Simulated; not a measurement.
# V2Rb2I6, a composed functional: a self-consistent calculation at fixed positions

Program: an electronic-structure code (development build), plane waves with its own PAW datasets. The cell is a known structure type with other elements put in, at an estimated volume. It was generated, and needn't be a real material.

## Input

Lengths are in Å, energies in eV and positions fractional. Keys for the starting density, mixing and convergence are left out.

```yaml
crystal:
  lattice:
    - [7.96696, 0.0, 0.0]
    - [-3.98348, 6.899594, 0.0]
    - [0.0, 0.0, 6.753849]
  atoms:
    - { symbol: V, position: [0.0, 0.0, 0.0] }
    - { symbol: V, position: [0.0, 0.0, 0.5] }
    - { symbol: Rb, position: [0.3333, 0.6667, 0.75] }
    - { symbol: Rb, position: [0.6666, 0.3333, 0.25] }
    - { symbol: I, position: [0.1666, 0.3332, 0.25] }
    - { symbol: I, position: [0.8334, 0.1666, 0.75] }
    - { symbol: I, position: [0.6668, 0.8334, 0.25] }
    - { symbol: I, position: [0.8334, 0.6668, 0.75] }
    - { symbol: I, position: [0.1666, 0.8334, 0.25] }
    - { symbol: I, position: [0.3332, 0.1666, 0.75] }
kpoints:
  mp_grid: { grid: [3, 3, 3], shift: [0.0, 0.0, 0.5] }
magnetization:
  spin_polarized: false
scf:
  occupations: { method: fermi_dirac }
  lower_state_search: "off"
hamiltonian:
  pseudopotentials: { kind: paw }
  xc: { exchange: r2scan, correlation: pbe }
basis:
  ecutwfc: 500
```

## Result

- Free energy: -57562.5904 eV per cell, -5756.2590 eV per atom (its zero depends on the PAW datasets)
- Energy extrapolated to zero smearing: -57562.2901 eV per cell
- Valence electrons: 146
- k-points at the start of the run: 8
- Spin: not polarised

Electrons near each atom are the smooth valence density's integral over a sphere (radii in Å: V 1.40, Rb 1.40, I 1.40). The spheres may overlap, only waves up to 11 Å⁻¹ are summed, and the values aren't ionic charges.

| Atom | Electrons |
|---|---|
| V 1 | 11.79 |
| V 2 | 11.79 |
| Rb 3 | 7.45 |
| Rb 4 | 7.45 |
| I 5 | 15.16 |
| I 6 | 15.16 |
| I 7 | 15.16 |
| I 8 | 15.16 |
| I 9 | 15.16 |
| I 10 | 15.16 |

Long-wave Fourier components of the smooth valence density, as the integral over the cell of the density times exp(-iG·r), in electrons:

| h k l | d, Å | Re | Im |
|---|---|---|---|
| 0 1 0 | 6.900 | 31.3 | 0.00 |
| 1 0 0 | 6.900 | 31.3 | 0.00 |
| 1 -1 0 | 6.900 | 31.3 | 0.00 |
| 0 1 1 | 4.826 | 12.7 | 0.00 |
| 0 1 -1 | 4.826 | -12.7 | 0.00 |
| 1 0 1 | 4.826 | -12.7 | 0.00 |
| 1 0 -1 | 4.826 | 12.7 | 0.00 |
| 1 -1 1 | 4.826 | 12.7 | 0.00 |
| 1 -1 -1 | 4.826 | -12.7 | 0.00 |
| 1 1 0 | 3.983 | 5.61 | 0.00 |
| 1 -2 0 | 3.983 | 5.61 | 0.00 |
| 2 -1 0 | 3.983 | 5.61 | 0.01 |
| 0 2 0 | 3.450 | -20.6 | 0.00 |
| 2 0 0 | 3.450 | -20.6 | 0.00 |

This state isn't known to be the ground state.
